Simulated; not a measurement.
# NiMn3N, r2SCAN: a self-consistent calculation at fixed positions

Program: an electronic-structure code (development build), plane waves with its own PAW datasets. The cell is a slab in vacuum. It was generated, and needn't be a real material.

## Input

Lengths are in Å, energies in eV and positions fractional. Keys for the starting density, mixing and convergence are left out.

```yaml
crystal:
  lattice:
    - [4.003622, 0.0, 0.0]
    - [0.100748, 3.919382, 0.0]
    - [0.0, 0.0, 19.03615438]
  atoms:
    - { symbol: Ni, position: [0.997383, 0.001782, 0.55155112] }
    - { symbol: Mn, position: [0.524672, 0.046738, 0.45742149] }
    - { symbol: Mn, position: [0.496769, 0.572019, 0.55348124] }
    - { symbol: Mn, position: [0.924225, 0.548912, 0.44651876] }
    - { symbol: "N", position: [0.440971, 0.538923, 0.4553635] }
kpoints:
  mp_grid: { grid: [5, 5, 1], shift: [0.5, 0.0, 0.0] }
magnetization:
  spin_polarized: false
scf:
  occupations: { method: fermi_dirac, width: 0.0698 }
  lower_state_search: "off"
hamiltonian:
  pseudopotentials: { kind: paw }
  xc: r2scan
efield:
  axis: 3
  dipole_correction: true
basis:
  ecutwfc: 500
```

## Result

- Free energy: -17934.1164 eV per cell, -3586.8233 eV per atom (its zero depends on the PAW datasets)
- Energy extrapolated to zero smearing: -17934.0217 eV per cell
- Valence electrons: 68
- k-points at the start of the run: 13
- Spin: not polarised

Electrons near each atom are the smooth valence density's integral over a sphere (radii in Å: Ni 1.38, Mn 1.40, N 1.02). The spheres may overlap, only waves up to 11 Å⁻¹ are summed, and the values aren't ionic charges.

| Atom | Electrons |
|---|---|
| Ni 1 | 17.26 |
| Mn 2 | 14.70 |
| Mn 3 | 14.46 |
| Mn 4 | 14.57 |
| N 5 | 5.00 |

Long-wave Fourier components of the smooth valence density, as the integral over the cell of the density times exp(-iG·r), in electrons:

| h k l | d, Å | Re | Im |
|---|---|---|---|
| 0 0 1 | 19.036 | -64.0 | 0.39 |
| 0 0 2 | 9.518 | 52.8 | -0.64 |
| 0 0 3 | 6.345 | -36.6 | 0.66 |
| 0 0 4 | 4.759 | 18.2 | -0.37 |
| 1 0 0 | 4.002 | -1.57 | 6.00 |
| 0 1 0 | 3.919 | 0.83 | 6.14 |
| 1 0 1 | 3.917 | 3.59 | -4.03 |
| 1 0 -1 | 3.917 | -0.20 | -7.26 |
| 0 1 1 | 3.839 | -2.11 | -2.61 |
| 0 1 -1 | 3.839 | 0.10 | -8.78 |
| 0 0 5 | 3.807 | -0.37 | -0.21 |
| 1 0 2 | 3.689 | -5.53 | 1.45 |
| 1 0 -2 | 3.689 | 1.47 | 7.78 |
| 0 1 2 | 3.624 | 3.54 | -1.20 |

This state isn't known to be the ground state. Spin polarisation was switched off, and a magnetic state may lie much lower.
